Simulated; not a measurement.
# Au4I12Cs4, r2SCAN: a self-consistent calculation at fixed positions

Program: an electronic-structure code (development build), plane waves with its own PAW datasets. The cell is a slab in vacuum. It was generated, and needn't be a real material.

## Input

Lengths are in Å, energies in eV and positions fractional. Keys for the starting density, mixing and convergence are left out.

```yaml
crystal:
  lattice:
    - [8.145015, 0.0, 0.0]
    - [0.232884, 8.603829, 0.0]
    - [0.0, 0.0, 24.160456]
  atoms:
    - { symbol: Au, position: [0.141655, 0.107553, 0.042823] }
    - { symbol: Au, position: [0.603887, 0.517467, 0.306066] }
    - { symbol: Au, position: [0.5932, 0.588904, 0.054436] }
    - { symbol: Au, position: [0.068589, 0.017566, 0.308341] }
    - { symbol: I, position: [0.360729, 0.323099, 0.068134] }
    - { symbol: I, position: [0.835503, 0.778859, 0.310358] }
    - { symbol: I, position: [0.332449, 0.852546, 0.045966] }
    - { symbol: I, position: [0.828771, 0.334331, 0.28826] }
    - { symbol: I, position: [0.893513, 0.874979, 0.047802] }
    - { symbol: I, position: [0.403895, 0.291266, 0.296405] }
    - { symbol: I, position: [0.866443, 0.339117, 0.05493] }
    - { symbol: I, position: [0.378763, 0.764641, 0.303698] }
    - { symbol: I, position: [0.078592, 0.075057, 0.191317] }
    - { symbol: I, position: [0.632519, 0.4739, 0.430452] }
    - { symbol: I, position: [0.585571, 0.590626, 0.148986] }
    - { symbol: I, position: [0.122284, 0.997084, 0.406764] }
    - { symbol: Cs, position: [0.098448, 0.591425, 0.179373] }
    - { symbol: Cs, position: [0.613754, 0.02147, 0.408965] }
    - { symbol: Cs, position: [0.635324, 0.082662, 0.176568] }
    - { symbol: Cs, position: [0.127118, 0.529365, 0.425727] }
kpoints:
  mp_grid: { grid: [3, 2, 1], shift: [0.0, 0.5, 0.0] }
magnetization:
  spin_polarized: false
scf:
  occupations: { method: fermi_dirac }
  lower_state_search: "off"
hamiltonian:
  pseudopotentials: { kind: paw }
  xc: r2scan
basis:
  ecutwfc: 500
```

## Result

- Free energy: -165745.7883 eV per cell, -8287.2894 eV per atom (its zero depends on the PAW datasets)
- Energy extrapolated to zero smearing: -165745.7608 eV per cell
- Valence electrons: 316
- k-points at the start of the run: 3
- Spin: not polarised

Electrons near each atom are the smooth valence density's integral over a sphere (radii in Å: Au 1.40, I 1.40, Cs 1.40). The spheres may overlap, only waves up to 11 Å⁻¹ are summed, and the values aren't ionic charges.

| Atom | Electrons |
|---|---|
| Au 1 | 17.72 |
| Au 2 | 17.95 |
| Au 3 | 17.92 |
| Au 4 | 17.87 |
| I 5 | 15.07 |
| I 6 | 15.08 |
| I 7 | 15.06 |
| I 8 | 15.21 |
| I 9 | 15.02 |
| I 10 | 15.12 |
| I 11 | 15.03 |
| I 12 | 15.09 |
| I 13 | 15.07 |
| I 14 | 15.12 |
| I 15 | 15.30 |
| I 16 | 15.22 |
| Cs 17 | 6.67 |
| Cs 18 | 6.68 |
| Cs 19 | 6.68 |
| Cs 20 | 6.67 |

Long-wave Fourier components of the smooth valence density, as the integral over the cell of the density times exp(-iG·r), in electrons:

| h k l | d, Å | Re | Im |
|---|---|---|---|
| 0 0 1 | 24.160 | 44.7 | -203 |
| 0 0 2 | 12.080 | -1.93 | 2.61 |
| 0 1 0 | 8.604 | -2.41 | -3.38 |
| 1 0 0 | 8.142 | -3.61 | 4.96 |
| 0 1 1 | 8.105 | 2.63 | -0.19 |
| 0 1 -1 | 8.105 | 7.08 | -6.86 |
| 0 0 3 | 8.053 | 89.9 | -67.5 |
| 1 0 1 | 7.716 | 9.22 | -5.57 |
| 1 0 -1 | 7.716 | -6.00 | -12.6 |
| 0 1 2 | 7.008 | -4.16 | 5.39 |
| 0 1 -2 | 7.008 | 8.43 | -4.56 |
| 1 0 2 | 6.752 | -5.10 | -7.86 |
| 1 0 -2 | 6.752 | 6.00 | -12.4 |
| 0 0 4 | 6.040 | 12.7 | -103 |

This state isn't known to be the ground state.
